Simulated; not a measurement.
# S8Pd2P2, r2SCAN: a self-consistent calculation at fixed positions

Program: an electronic-structure code (development build), plane waves with its own PAW datasets. The cell is a known structure type with other elements put in, then strained and with its atoms displaced. It was generated, and needn't be a real material.

## Input

Lengths are in Å, energies in eV and positions fractional. Keys for the starting density, mixing and convergence are left out.

```yaml
crystal:
  lattice:
    - [5.853177, 0.005781, 0.003444]
    - [1.292027, 6.786804, -0.000728]
    - [0.343073, 1.602568, 7.844948]
  atoms:
    - { symbol: S, position: [0.436829, 0.253543, 0.367885] }
    - { symbol: S, position: [0.584204, 0.749659, 0.630359] }
    - { symbol: S, position: [0.050466, 0.021194, 0.709504] }
    - { symbol: S, position: [0.941258, 0.975031, 0.300094] }
    - { symbol: S, position: [0.167972, 0.526266, 0.669889] }
    - { symbol: S, position: [0.823741, 0.459537, 0.339898] }
    - { symbol: Pd, position: [0.00032, 0.992451, 0.01045] }
    - { symbol: Pd, position: [0.511432, 0.498296, 0.509234] }
    - { symbol: S, position: [0.698587, 0.293005, 0.980218] }
    - { symbol: S, position: [0.30041, 0.704962, 0.011022] }
    - { symbol: P, position: [0.73304, 0.246077, 0.247873] }
    - { symbol: P, position: [0.267102, 0.769167, 0.746076] }
kpoints:
  mp_grid: { grid: [3, 3, 3], shift: [0.0, 0.5, 0.5] }
magnetization:
  spin_polarized: false
scf:
  occupations: { method: fermi_dirac }
  lower_state_search: "off"
hamiltonian:
  pseudopotentials: { kind: paw }
  xc: r2scan
basis:
  ecutwfc: 500
```

## Result

- Free energy: -22738.3306 eV per cell, -1894.8609 eV per atom (its zero depends on the PAW datasets)
- Energy extrapolated to zero smearing: -22738.2089 eV per cell
- Valence electrons: 94
- k-points at the start of the run: 14
- Spin: not polarised

Electrons near each atom are the smooth valence density's integral over a sphere (radii in Å: S 1.32, Pd 1.40, P 1.39). The spheres may overlap, only waves up to 11 Å⁻¹ are summed, and the values aren't ionic charges.

| Atom | Electrons |
|---|---|
| S 1 | 5.56 |
| S 2 | 5.48 |
| S 3 | 5.55 |
| S 4 | 5.48 |
| S 5 | 5.39 |
| S 6 | 5.63 |
| Pd 7 | 17.34 |
| Pd 8 | 17.59 |
| S 9 | 5.30 |
| S 10 | 5.34 |
| P 11 | 5.95 |
| P 12 | 5.73 |

Long-wave Fourier components of the smooth valence density, as its integral over the cell times exp(-iG·r), in electrons:

| h k l | d, Å | Re | Im |
|---|---|---|---|
| 0 0 1 | 7.845 | -4.99 | 0.37 |
| 0 1 0 | 6.649 | -2.18 | 0.23 |
| 1 0 0 | 5.749 | 1.17 | 1.99 |
| 0 1 1 | 5.661 | 17.3 | -0.78 |
| 1 1 0 | 4.806 | 46.0 | -0.04 |
| 1 0 1 | 4.649 | 39.4 | -3.05 |
| 0 1 -1 | 4.636 | 40.8 | 2.53 |
| 1 0 -1 | 4.625 | 16.0 | -0.45 |
| 1 1 1 | 4.400 | 12.8 | 0.93 |
| 1 -1 0 | 4.001 | 22.2 | -2.07 |
| 0 0 2 | 3.922 | 19.1 | -2.56 |
| 1 1 -1 | 3.850 | 5.32 | 2.07 |
| 1 -1 -1 | 3.745 | 0.13 | 0.48 |
| 0 1 2 | 3.719 | 4.39 | 0.45 |

This state isn't known to be the ground state.
